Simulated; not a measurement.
# BaSi2Mg2Li2, PBE: a self-consistent calculation at fixed positions

Program: an electronic-structure code (development build), plane waves with its own PAW datasets. The cell is a crystal's, with a point defect. It was generated, and needn't be a real material.

## Input

Lengths are in Å, energies in eV and positions fractional. Keys for the starting density, mixing and convergence are left out.

```yaml
crystal:
  lattice:
    - [2.08177, 3.819319, 0.028817]
    - [-2.279092, 3.933243, 0.220347]
    - [-2.576629, 1.621931, 8.699106]
  atoms:
    - { symbol: Ba, position: [0.013969, 0.980106, 0.017712] }
    - { symbol: Si, position: [0.898832, 0.233828, 0.578113] }
    - { symbol: Mg, position: [0.09031, 0.723535, 0.401423] }
    - { symbol: Li, position: [0.367739, 0.15933, 0.302522] }
    - { symbol: Li, position: [0.573487, 0.869901, 0.726534] }
    - { symbol: Mg, position: [0.750031, 0.493293, 0.225911] }
    - { symbol: Si, position: [0.161654, 0.580931, 0.724017] }
kpoints:
  mp_grid: { grid: [5, 5, 2], shift: [0.5, 0.0, 0.0] }
magnetization:
  spin_polarized: false
scf:
  occupations: { method: fermi_dirac }
  lower_state_search: "off"
hamiltonian:
  pseudopotentials: { kind: paw }
  xc: pbe
basis:
  ecutwfc: 420
```

## Result

- Free energy: -11476.2784 eV per cell, -1639.4683 eV per atom (its zero depends on the PAW datasets)
- Energy extrapolated to zero smearing: -11476.2169 eV per cell
- Valence electrons: 44
- k-points at the start of the run: 26
- Spin: not polarised

Electrons near each atom are the smooth valence density's integral over a sphere (radii in Å: Ba 1.40, Si 1.40, Mg 1.40, Li 1.40). The spheres may overlap, only waves up to 11 Å⁻¹ are summed, and the values aren't ionic charges.

| Atom | Electrons |
|---|---|
| Ba 1 | 7.47 |
| Si 2 | 3.11 |
| Mg 3 | 9.06 |
| Li 4 | 2.92 |
| Li 5 | 3.01 |
| Mg 6 | 9.17 |
| Si 7 | 3.21 |

Long-wave Fourier components of the smooth valence density, as its integral over the cell times exp(-iG·r), in electrons:

| h k l | d, Å | Re | Im |
|---|---|---|---|
| 0 0 1 | 8.526 | -2.63 | -10.6 |
| 0 0 2 | 4.263 | -4.59 | 2.29 |
| 0 1 1 | 3.885 | 5.30 | 2.88 |
| 1 1 0 | 3.790 | 5.31 | -0.30 |
| 1 1 1 | 3.765 | -1.36 | -8.11 |
| 1 0 0 | 3.653 | 10.2 | 2.12 |
| 1 0 -1 | 3.608 | -5.03 | 7.13 |
| 0 1 0 | 3.599 | -3.20 | 6.74 |
| 0 1 2 | 3.475 | 3.65 | 2.18 |
| 1 1 -1 | 3.224 | 4.82 | -3.74 |
| 1 1 2 | 3.179 | -1.20 | 8.39 |
| 1 0 1 | 3.154 | 1.80 | 0.48 |
| 1 0 -2 | 3.068 | 0.87 | -10.6 |
| 0 1 -1 | 2.940 | 1.72 | -11.0 |

This state isn't known to be the ground state.
